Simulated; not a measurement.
# As2K4Be, a composed functional: a self-consistent calculation at fixed positions

Program: an electronic-structure code (development build), plane waves with its own PAW datasets. The cell is a known structure type with other elements put in, at an estimated volume. It was generated, and needn't be a real material.

## Input

Lengths are in Å, energies in eV and positions fractional. Keys for the starting density, mixing and convergence are left out.

```yaml
crystal:
  lattice:
    - [5.747521, 0.0, 0.0]
    - [-2.873761, 4.977499, 0.0]
    - [0.0, -3.31833, 8.616479]
  atoms:
    - { symbol: As, position: [0.07885, 0.1577, 0.23655] }
    - { symbol: As, position: [0.92115, 0.8423, 0.76345] }
    - { symbol: K, position: [0.37662, 0.75324, 0.12986] }
    - { symbol: K, position: [0.62338, 0.24676, 0.87014] }
    - { symbol: K, position: [0.20862, 0.41724, 0.62586] }
    - { symbol: K, position: [0.79138, 0.58276, 0.37414] }
    - { symbol: Be, position: [0.0, 0.0, 0.0] }
kpoints:
  mp_grid: { grid: [3, 3, 1], shift: [0, 0, 0] }
magnetization:
  spin_polarized: false
scf:
  occupations: { method: fermi_dirac }
hamiltonian:
  pseudopotentials: { kind: paw }
  xc: { preset: r2scan0, exx: 0.197 }
basis:
  ecutwfc: 500
```

## Result

The hybrid ran on the mesh above. Its free energy and density were then corrected to a 4×4×2 mesh, by adding the change that an r2SCAN run showed between the two meshes.

- Free energy: -15994.7559 eV per cell, -2284.9651 eV per atom (its zero depends on the PAW datasets)
- Valence electrons: 68
- k-points at the start of the run: 4
- Spin: not polarised

Electrons near each atom are the smooth valence density's integral over a sphere (radii in Å: As 1.40, K 1.40, Be 1.31). The spheres may overlap, only waves up to 11 Å⁻¹ are summed, and the values aren't ionic charges.

| Atom | Electrons |
|---|---|
| As 1 | 14.14 |
| As 2 | 14.14 |
| K 3 | 7.82 |
| K 4 | 7.82 |
| K 5 | 7.82 |
| K 6 | 7.82 |
| Be 7 | 2.13 |

Long-wave Fourier components of the smooth valence density, as its integral over the cell times exp(-iG·r), in electrons:

| h k l | d, Å | Re | Im |
|---|---|---|---|
| 0 0 1 | 8.617 | 3.88 | 0.00 |
| 0 1 -1 | 4.888 | 17.9 | 0.00 |
| 1 0 0 | 4.888 | 17.9 | 0.00 |
| 1 -1 0 | 4.888 | 17.9 | 0.00 |
| 1 -1 1 | 4.645 | 3.75 | 0.00 |
| 0 1 0 | 4.645 | 3.75 | 0.00 |
| 1 0 -1 | 4.645 | 3.75 | 0.00 |
| 0 0 2 | 4.308 | -24.5 | 0.00 |
| 0 1 -2 | 3.943 | -14.7 | 0.00 |
| 1 0 1 | 3.943 | -14.7 | 0.00 |
| 1 -1 -1 | 3.943 | -14.7 | 0.00 |
| 1 -1 2 | 3.586 | 2.81 | 0.00 |
| 0 1 1 | 3.586 | 2.80 | 0.00 |
| 1 0 -2 | 3.586 | 2.81 | 0.00 |

This state isn't known to be the ground state.
